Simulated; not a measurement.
# O6Cr2, a composed functional: a self-consistent calculation at fixed positions

Program: an electronic-structure code (development build), plane waves with its own PAW datasets. The cell matches entry 1539922 of the Crystallography Open Database, at 1.012 times its volume per atom.

## Input

Lengths are in Å, energies in eV and positions fractional. Keys for the starting density, mixing and convergence are left out.

```yaml
crystal:
  lattice:
    - [-5.766725, 0.0, 0.0]
    - [0.0, 0.0, 4.808784]
    - [0.0, 4.296175, 2.404392]
  atoms:
    - { symbol: O, position: [0.0, 0.444, 0.0] }
    - { symbol: O, position: [0.5, 0.444, 0.0] }
    - { symbol: Cr, position: [0.75, 0.403, 0.806] }
    - { symbol: Cr, position: [0.25, 0.209, 0.194] }
    - { symbol: O, position: [0.75, 0.222, 0.556] }
    - { symbol: O, position: [0.25, 0.778, 0.444] }
    - { symbol: O, position: [0.75, 0.778, 0.444] }
    - { symbol: O, position: [0.25, 0.222, 0.556] }
kpoints:
  mp_grid: { grid: [3, 4, 4], shift: [0.5, 0.0, 0.5] }
magnetization:
  spin_polarized: false
scf:
  occupations: { method: fermi_dirac }
  lower_state_search: "off"
hamiltonian:
  pseudopotentials: { kind: paw }
  xc: { exchange: r2scan, correlation: pbe }
basis:
  ecutwfc: 500
```

## Result

- Free energy: -10166.5161 eV per cell, -1270.8145 eV per atom (its zero depends on the PAW datasets)
- Energy extrapolated to zero smearing: -10166.4726 eV per cell
- Valence electrons: 64
- k-points at the start of the run: 12
- Spin: not polarised

Electrons near each atom are the smooth valence density's integral over a sphere (radii in Å: O 0.95, Cr 1.40). The spheres may overlap, only waves up to 11 Å⁻¹ are summed, and the values aren't ionic charges.

| Atom | Electrons |
|---|---|
| O 1 | 5.69 |
| O 2 | 5.69 |
| Cr 3 | 14.60 |
| Cr 4 | 14.60 |
| O 5 | 5.42 |
| O 6 | 5.42 |
| O 7 | 5.42 |
| O 8 | 5.42 |

Long-wave Fourier components of the smooth valence density, as its integral over the cell times exp(-iG·r), in electrons:

| h k l | d, Å | Re | Im |
|---|---|---|---|
| 0 0 1 | 4.296 | -1.77 | 0.00 |
| 0 1 0 | 4.196 | -12.3 | -20.0 |
| 0 1 1 | 4.196 | -12.3 | -20.0 |
| 1 0 1 | 3.445 | -18.6 | 0.00 |
| 1 0 -1 | 3.445 | 18.6 | 0.00 |
| 1 1 0 | 3.393 | -3.83 | -10.6 |
| 1 1 1 | 3.393 | 3.83 | 10.6 |
| 1 -1 0 | 3.393 | 3.83 | -10.6 |
| 1 -1 -1 | 3.393 | -3.83 | 10.6 |
| 2 0 0 | 2.883 | -26.1 | 0.00 |
| 0 1 2 | 2.461 | -13.3 | 1.16 |
| 0 1 -1 | 2.461 | -13.3 | 1.16 |
| 0 2 1 | 2.404 | 8.43 | 15.1 |
| 2 0 1 | 2.394 | 15.9 | 0.00 |

This state isn't known to be the ground state.
